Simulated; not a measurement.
# Th, r2SCAN: a self-consistent calculation at fixed positions

Program: an electronic-structure code (development build), plane waves with its own PAW datasets. The system is an isolated atom, molecule or cluster in a periodic box.

## Input

Lengths are in Å, energies in eV and positions fractional. Keys for the starting density, mixing and convergence are left out.

```yaml
crystal:
  lattice:
    - [8.480996, 0.0, 0.0]
    - [0.0, 9.189507, 0.0]
    - [0.0, 0.0, 9.46744]
  atoms:
    - { symbol: Th, position: [0.855263, 0.439906, 0.601541] }
kpoints:
  mp_grid: { grid: [1, 1, 1], shift: [0.0, 0.0, 0.0] }
magnetization:
  spin_polarized: false
scf:
  occupations: { method: fermi_dirac, width: 0.1339 }
  lower_state_search: "off"
hamiltonian:
  pseudopotentials: { kind: paw }
  xc: r2scan
basis:
  ecutwfc: 500
```

## Result

- Free energy: -13237.9086 eV per cell, -13237.9086 eV per atom (its zero depends on the PAW datasets)
- Energy extrapolated to zero smearing: -13237.5726 eV per cell
- Valence electrons: 12
- k-points at the start of the run: 1
- Spin: not polarised

Electrons near each atom are the smooth valence density's integral over a sphere (radii in Å: Th 1.40). The spheres may overlap, only waves up to 11 Å⁻¹ are summed, and the values aren't ionic charges.

| Atom | Electrons |
|---|---|
| Th 1 | 8.36 |

Long-wave Fourier components of the smooth valence density, as its integral over the cell times exp(-iG·r), in electrons:

| h k l | d, Å | Re | Im |
|---|---|---|---|
| 0 0 1 | 9.467 | -8.30 | 6.16 |
| 0 1 0 | 9.190 | -9.52 | -3.78 |
| 1 0 0 | 8.481 | 6.11 | 7.85 |
| 0 1 1 | 6.594 | 8.62 | -2.30 |
| 0 1 -1 | 6.594 | 4.70 | 7.58 |
| 1 0 1 | 6.317 | -8.37 | -2.33 |
| 1 0 -1 | 6.317 | -0.20 | -8.68 |
| 1 1 0 | 6.232 | -2.41 | -8.26 |
| 1 -1 0 | 6.232 | -7.42 | -4.37 |
| 1 1 1 | 5.206 | 6.04 | 4.58 |
| 1 1 -1 | 5.206 | -2.63 | 7.11 |
| 1 -1 1 | 5.206 | 7.54 | -0.80 |
| 1 -1 -1 | 5.206 | 2.96 | 6.98 |
| 0 0 2 | 4.734 | 2.08 | -6.85 |

This state isn't known to be the ground state.
